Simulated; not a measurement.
# Se8HRe3Tb4, PBE: a self-consistent calculation at fixed positions

Program: an electronic-structure code (development build), plane waves with its own PAW datasets. The cell is a crystal's, with a point defect. It was generated, and needn't be a real material.

## Input

Lengths are in Å, energies in eV and positions fractional. Keys for the starting density, mixing and convergence are left out.

```yaml
crystal:
  lattice:
    - [7.200194, -0.106666, 0.106619]
    - [-0.129225, 8.377277, 0.353743]
    - [0.101943, 0.279184, 6.545473]
  atoms:
    - { symbol: Se, position: [0.028338, 0.103698, 0.650535] }
    - { symbol: Se, position: [0.965976, 0.877003, 0.204839] }
    - { symbol: Se, position: [0.435027, 0.623653, 0.133905] }
    - { symbol: Se, position: [0.572934, 0.402422, 0.645468] }
    - { symbol: Se, position: [0.413395, 0.125709, 0.146467] }
    - { symbol: Se, position: [0.618571, 0.862345, 0.600408] }
    - { symbol: Se, position: [0.108622, 0.63955, 0.640691] }
    - { symbol: Se, position: [0.912881, 0.341815, 0.14327] }
    - { symbol: H, position: [0.042536, 0.141848, 0.959963] }
    - { symbol: Re, position: [0.915029, 0.910097, 0.495995] }
    - { symbol: Re, position: [0.405355, 0.611881, 0.472349] }
    - { symbol: Re, position: [0.581311, 0.388115, 0.964964] }
    - { symbol: Tb, position: [0.066037, 0.637681, 0.047669] }
    - { symbol: Tb, position: [0.913602, 0.407587, 0.527327] }
    - { symbol: Tb, position: [0.394161, 0.106963, 0.509306] }
    - { symbol: Tb, position: [0.595437, 0.8942, 0.98162] }
kpoints:
  mp_grid: { grid: [3, 2, 3], shift: [0.5, 0.0, 0.0] }
magnetization:
  spin_polarized: false
scf:
  occupations: { method: fermi_dirac }
  lower_state_search: "off"
hamiltonian:
  pseudopotentials: { kind: paw }
  xc: pbe
basis:
  ecutwfc: 420
```

## Result

- Free energy: -116125.2010 eV per cell, -7257.8251 eV per atom (its zero depends on the PAW datasets)
- Energy extrapolated to zero smearing: -116123.5594 eV per cell
- Valence electrons: 250
- k-points at the start of the run: 10
- Spin: not polarised

Electrons near each atom are the smooth valence density's integral over a sphere (radii in Å: Se 1.40, H 0.66, Re 1.40, Tb 1.40). The spheres may overlap, only waves up to 11 Å⁻¹ are summed, and the values aren't ionic charges.

| Atom | Electrons |
|---|---|
| Se 1 | 15.53 |
| Se 2 | 16.02 |
| Se 3 | 15.55 |
| Se 4 | 15.89 |
| Se 5 | 15.30 |
| Se 6 | 15.52 |
| Se 7 | 15.35 |
| Se 8 | 15.09 |
| H 9 | 0.50 |
| Re 10 | 14.62 |
| Re 11 | 13.82 |
| Re 12 | 13.77 |
| Tb 13 | 17.14 |
| Tb 14 | 17.15 |
| Tb 15 | 17.13 |
| Tb 16 | 17.07 |

Long-wave Fourier components of the smooth valence density, as its integral over the cell times exp(-iG·r), in electrons:

| h k l | d, Å | Re | Im |
|---|---|---|---|
| 0 1 0 | 8.351 | -5.09 | 13.2 |
| 1 0 0 | 7.195 | -4.79 | 8.56 |
| 0 0 1 | 6.525 | -19.5 | -3.49 |
| 1 -1 0 | 5.540 | -10.9 | -2.79 |
| 0 1 1 | 5.369 | -4.26 | 3.78 |
| 1 1 0 | 5.366 | 3.09 | 11.2 |
| 0 1 -1 | 4.941 | -15.8 | 10.3 |
| 1 0 1 | 4.913 | -22.0 | -1.26 |
| 1 0 -1 | 4.758 | -4.35 | 7.59 |
| 1 1 1 | 4.315 | -0.44 | 10.9 |
| 1 -1 -1 | 4.291 | -10.8 | -5.19 |
| 0 2 0 | 4.176 | 16.7 | 6.50 |
| 1 -1 1 | 4.159 | -17.7 | 1.13 |
| 1 1 -1 | 3.993 | -5.18 | 6.43 |

This state isn't known to be the ground state.
